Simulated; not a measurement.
# Co2N4C2, HSE06: a self-consistent calculation at fixed positions

Program: an electronic-structure code (development build), plane waves with its own PAW datasets. The cell is strained, with displaced atoms. It was generated, and needn't be a real material.

## Input

Lengths are in Å, energies in eV and positions fractional. Keys for the starting density, mixing and convergence are left out.

```yaml
crystal:
  lattice:
    - [1.642422, 2.805842, -0.036857]
    - [-1.677996, 2.826381, -0.043168]
    - [0.018445, -0.135033, 9.558471]
  atoms:
    - { symbol: Co, position: [0.015208, 0.983021, 0.500929] }
    - { symbol: Co, position: [0.996183, 0.00858, 0.000715] }
    - { symbol: "N", position: [0.66168, 0.666531, 0.380138] }
    - { symbol: "N", position: [0.333533, 0.324765, 0.879208] }
    - { symbol: "N", position: [0.671657, 0.678153, 0.12338] }
    - { symbol: "N", position: [0.323487, 0.334807, 0.619709] }
    - { symbol: C, position: [0.672658, 0.650441, 0.250633] }
    - { symbol: C, position: [0.333784, 0.323219, 0.753119] }
kpoints:
  mp_grid: { grid: [5, 5, 1], shift: [0, 0, 0] }
magnetization:
  spin_polarized: false
scf:
  occupations: { method: fermi_dirac }
hamiltonian:
  pseudopotentials: { kind: paw }
  xc: hse06
basis:
  ecutwfc: 420
```

## Result

The hybrid ran on the mesh above. Its free energy and density were then corrected to a 6×6×2 mesh, by adding the change that a PBE run showed between the two meshes.

- Free energy: -12281.4214 eV per cell, -1535.1777 eV per atom (its zero depends on the PAW datasets)
- Valence electrons: 62
- k-points at the start of the run: 13
- Spin: not polarised

Electrons near each atom are the smooth valence density's integral over a sphere (radii in Å: Co 1.39, N 1.02, C 1.06). The spheres may overlap, only waves up to 11 Å⁻¹ are summed, and the values aren't ionic charges.

| Atom | Electrons |
|---|---|
| Co 1 | 16.29 |
| Co 2 | 16.26 |
| N 3 | 5.31 |
| N 4 | 5.37 |
| N 5 | 5.34 |
| N 6 | 5.23 |
| C 7 | 5.20 |
| C 8 | 5.14 |

Long-wave Fourier components of the smooth valence density, as the integral over the cell of the density times exp(-iG·r), in electrons:

| h k l | d, Å | Re | Im |
|---|---|---|---|
| 0 0 1 | 9.556 | -0.04 | -0.04 |
| 0 0 2 | 4.778 | 24.4 | -0.18 |
| 0 0 3 | 3.185 | -0.33 | 0.18 |
| 0 1 0 | 2.876 | 16.1 | 0.52 |
| 1 0 0 | 2.845 | 16.0 | -0.92 |
| 1 1 0 | 2.815 | 15.3 | -0.41 |
| 0 1 -1 | 2.767 | -10.6 | -2.26 |
| 0 1 1 | 2.740 | 11.2 | -1.74 |
| 1 0 -1 | 2.735 | -10.8 | 1.41 |
| 1 1 -1 | 2.721 | 10.3 | -0.02 |
| 1 0 1 | 2.718 | 10.9 | 1.58 |
| 1 1 1 | 2.680 | -10.6 | -0.47 |
| 0 1 -2 | 2.483 | 23.6 | 0.93 |
| 1 0 -2 | 2.456 | 23.6 | -0.34 |

This state isn't known to be the ground state. Spin polarisation was switched off, and a magnetic state may lie much lower.
